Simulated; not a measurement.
# Te4Se2La, PBE: a self-consistent calculation at fixed positions

Program: an electronic-structure code (development build), plane waves with its own PAW datasets. The cell is a crystal's, with a point defect. It was generated, and needn't be a real material.

## Input

Lengths are in Å, energies in eV and positions fractional. Keys for the starting density, mixing and convergence are left out.

```yaml
crystal:
  lattice:
    - [4.514141, 0.017286, -0.102011]
    - [2.20596, -12.860792, -0.032943]
    - [0.102295, 0.006126, -4.434638]
  atoms:
    - { symbol: Te, position: [0.938801, 0.132974, 0.730088] }
    - { symbol: Te, position: [0.058609, 0.860344, 0.256109] }
    - { symbol: Te, position: [0.577214, 0.850916, 0.757226] }
    - { symbol: Te, position: [0.474875, 0.146341, 0.278557] }
    - { symbol: Se, position: [0.294892, 0.395521, 0.75248] }
    - { symbol: Se, position: [0.728626, 0.600637, 0.261792] }
    - { symbol: La, position: [0.151296, 0.644485, 0.750044] }
kpoints:
  mp_grid: { grid: [4, 2, 4], shift: [0.0, 0.5, 0.0] }
magnetization:
  spin_polarized: false
scf:
  occupations: { method: fermi_dirac }
  lower_state_search: "off"
hamiltonian:
  pseudopotentials: { kind: paw }
  xc: pbe
basis:
  ecutwfc: 420
```

## Result

- Free energy: -45110.2412 eV per cell, -6444.3202 eV per atom (its zero depends on the PAW datasets)
- Energy extrapolated to zero smearing: -45110.0891 eV per cell
- Valence electrons: 107
- k-points at the start of the run: 16
- Spin: not polarised

Electrons near each atom are the smooth valence density's integral over a sphere (radii in Å: Te 1.40, Se 1.40, La 1.40). The spheres may overlap, only waves up to 11 Å⁻¹ are summed, and the values aren't ionic charges.

| Atom | Electrons |
|---|---|
| Te 1 | 13.90 |
| Te 2 | 13.97 |
| Te 3 | 13.98 |
| Te 4 | 13.88 |
| Se 5 | 14.59 |
| Se 6 | 14.91 |
| La 7 | 8.11 |

Long-wave Fourier components of the smooth valence density, as its integral over the cell times exp(-iG·r), in electrons:

| h k l | d, Å | Re | Im |
|---|---|---|---|
| 0 1 0 | 12.869 | 7.37 | 8.34 |
| 0 2 0 | 6.435 | -5.68 | -8.12 |
| 1 0 0 | 4.449 | -1.76 | -0.80 |
| 1 1 0 | 4.437 | -7.53 | 10.5 |
| 0 0 1 | 4.431 | -4.37 | 6.52 |
| 0 3 0 | 4.290 | -27.1 | 1.01 |
| 0 1 -1 | 4.193 | -11.3 | 5.42 |
| 0 1 1 | 4.186 | 8.08 | -1.12 |
| 1 -1 0 | 4.005 | 13.6 | -0.35 |
| 1 2 0 | 3.980 | 21.4 | -2.85 |
| 0 2 -1 | 3.654 | 17.8 | 5.67 |
| 0 2 1 | 3.645 | -17.1 | 2.98 |
| 1 -2 0 | 3.405 | -18.8 | 4.17 |
| 1 3 0 | 3.380 | -15.0 | -4.49 |

This state isn't known to be the ground state.
